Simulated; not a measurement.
# Tm2S4Na2, PBE: a self-consistent calculation at fixed positions

Program: an electronic-structure code (development build), plane waves with its own PAW datasets. The cell is a crystal's, with a point defect. It was generated, and needn't be a real material.

## Input

Lengths are in Å, energies in eV and positions fractional. Keys for the starting density, mixing and convergence are left out.

```yaml
crystal:
  lattice:
    - [5.997849, 3.491291, 0.013518]
    - [-1.960768, 3.424581, -0.032374]
    - [2.037894, 1.12315, 6.989631]
  atoms:
    - { symbol: Tm, position: [0.035549, 0.95754, 0.973143] }
    - { symbol: S, position: [0.498021, 0.525791, 0.971163] }
    - { symbol: S, position: [0.280528, 0.512773, 0.709441] }
    - { symbol: S, position: [0.745131, 0.037387, 0.76214] }
    - { symbol: S, position: [0.248227, 0.988313, 0.240935] }
    - { symbol: Tm, position: [0.726033, 0.468113, 0.229057] }
    - { symbol: Na, position: [0.996556, 0.552168, 0.479912] }
    - { symbol: Na, position: [0.492491, 0.991736, 0.536122] }
kpoints:
  mp_grid: { grid: [3, 5, 3], shift: [0.5, 0.5, 0.5] }
magnetization:
  spin_polarized: false
scf:
  occupations: { method: fermi_dirac }
  lower_state_search: "off"
hamiltonian:
  pseudopotentials: { kind: paw }
  xc: pbe
basis:
  ecutwfc: 420
```

## Result

- Free energy: -32406.3789 eV per cell, -4050.7974 eV per atom (its zero depends on the PAW datasets)
- Energy extrapolated to zero smearing: -32405.9888 eV per cell
- Valence electrons: 88
- k-points at the start of the run: 23
- Spin: not polarised

Electrons near each atom are the smooth valence density's integral over a sphere (radii in Å: Tm 1.40, S 1.32, Na 1.40). The spheres may overlap, only waves up to 11 Å⁻¹ are summed, and the values aren't ionic charges.

| Atom | Electrons |
|---|---|
| Tm 1 | 20.87 |
| S 2 | 4.94 |
| S 3 | 5.29 |
| S 4 | 5.10 |
| S 5 | 5.11 |
| Tm 6 | 20.91 |
| Na 7 | 8.30 |
| Na 8 | 8.47 |

Long-wave Fourier components of the smooth valence density, as its integral over the cell times exp(-iG·r), in electrons:

| h k l | d, Å | Re | Im |
|---|---|---|---|
| 0 0 1 | 6.984 | 11.6 | -10.4 |
| 1 0 0 | 6.580 | 11.0 | 10.5 |
| 1 0 1 | 5.796 | 30.0 | 1.25 |
| 1 0 -1 | 4.173 | -1.24 | -1.75 |
| 0 1 0 | 3.946 | 0.21 | 4.23 |
| 1 0 2 | 3.594 | 19.4 | -6.99 |
| 0 0 2 | 3.492 | 6.14 | -0.77 |
| 0 1 -1 | 3.459 | 15.1 | -16.0 |
| 2 0 1 | 3.425 | -2.34 | 7.91 |
| 0 1 1 | 3.412 | 8.56 | 19.4 |
| 1 1 0 | 3.402 | 13.9 | -11.0 |
| 1 -1 0 | 3.366 | 2.88 | -23.3 |
| 2 0 0 | 3.290 | 6.74 | -10.2 |
| 1 -1 1 | 3.266 | 5.85 | -5.13 |

This state isn't known to be the ground state.
